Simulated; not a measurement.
# F6FeSn, r2SCAN: a self-consistent calculation at fixed positions

Program: an electronic-structure code (development build), plane waves with its own PAW datasets. The cell matches entry 1537432 of the Crystallography Open Database, at 1.006 times its volume per atom.

## Input

Lengths are in Å, energies in eV and positions fractional. Keys for the starting density, mixing and convergence are left out.

```yaml
crystal:
  lattice:
    - [2.64040279, 1.5244393, 4.69728157]
    - [-2.64040279, 1.5244393, 4.69728157]
    - [0.0, -3.04887861, 4.69728157]
  atoms:
    - { symbol: F, position: [0.421, 0.809, 0.019] }
    - { symbol: F, position: [0.019, 0.421, 0.809] }
    - { symbol: F, position: [0.809, 0.019, 0.421] }
    - { symbol: F, position: [0.579, 0.191, 0.981] }
    - { symbol: F, position: [0.981, 0.579, 0.191] }
    - { symbol: F, position: [0.191, 0.981, 0.579] }
    - { symbol: Fe, position: [0.5, 0.5, 0.5], spin: -2.18 }
    - { symbol: Sn, position: [0.0, 0.0, 0.0] }
kpoints:
  mp_grid: { grid: [4, 4, 4], shift: [0.5, 0.5, 0.5] }
magnetization:
  spin_polarized: true
scf:
  occupations: { method: fermi_dirac }
  lower_state_search: "off"
hamiltonian:
  pseudopotentials: { kind: paw }
  xc: r2scan
total_charge: 2
basis:
  ecutwfc: 500
```

## Result

- Free energy: -15388.6805 eV per cell, -1923.5851 eV per atom (its zero depends on the PAW datasets)
- Valence electrons: 70
- Spin: collinear
- Total spin moment of the cell: about -6.0 μB

Electrons near each atom are the smooth valence density's integral over a sphere (radii in Å: F 0.96, Fe 1.40, Sn 1.40). The spheres may overlap, only waves up to 11 Å⁻¹ are summed, and the values aren't ionic charges. The spin moments are the program's own, from other spheres that don't overlap.

| Atom | Electrons | Spin moment, μB |
|---|---|---|
| F 1 | 6.58 | -0.25 |
| F 2 | 6.58 | -0.25 |
| F 3 | 6.58 | -0.25 |
| F 4 | 6.58 | -0.25 |
| F 5 | 6.58 | -0.25 |
| F 6 | 6.58 | -0.25 |
| Fe 7 | 13.86 | -4.35 |
| Sn 8 | 12.41 | 0.00 |

Long-wave Fourier components of the smooth valence density, as its integral over the cell times exp(-iG·r), in electrons:

| h k l | d, Å | Re | Im |
|---|---|---|---|
| 1 1 1 | 4.697 | -2.34 | 0.00 |
| 1 0 0 | 4.350 | 3.34 | 0.00 |
| 0 0 1 | 4.350 | 3.34 | 0.00 |
| 0 1 0 | 4.350 | 3.34 | 0.00 |
| 1 0 1 | 3.836 | 17.4 | 0.00 |
| 1 1 0 | 3.836 | 17.4 | 0.00 |
| 0 1 1 | 3.836 | 17.4 | 0.00 |
| 2 1 1 | 2.791 | 21.6 | 0.00 |
| 1 1 2 | 2.791 | 21.6 | 0.00 |
| 1 2 1 | 2.791 | 21.6 | 0.00 |
| 0 1 -1 | 2.640 | 4.08 | 0.00 |
| 1 0 -1 | 2.640 | 4.08 | 0.00 |
| 1 -1 0 | 2.640 | 4.08 | 0.00 |
| 2 1 2 | 2.399 | -7.57 | 0.00 |

This state isn't known to be the ground state.
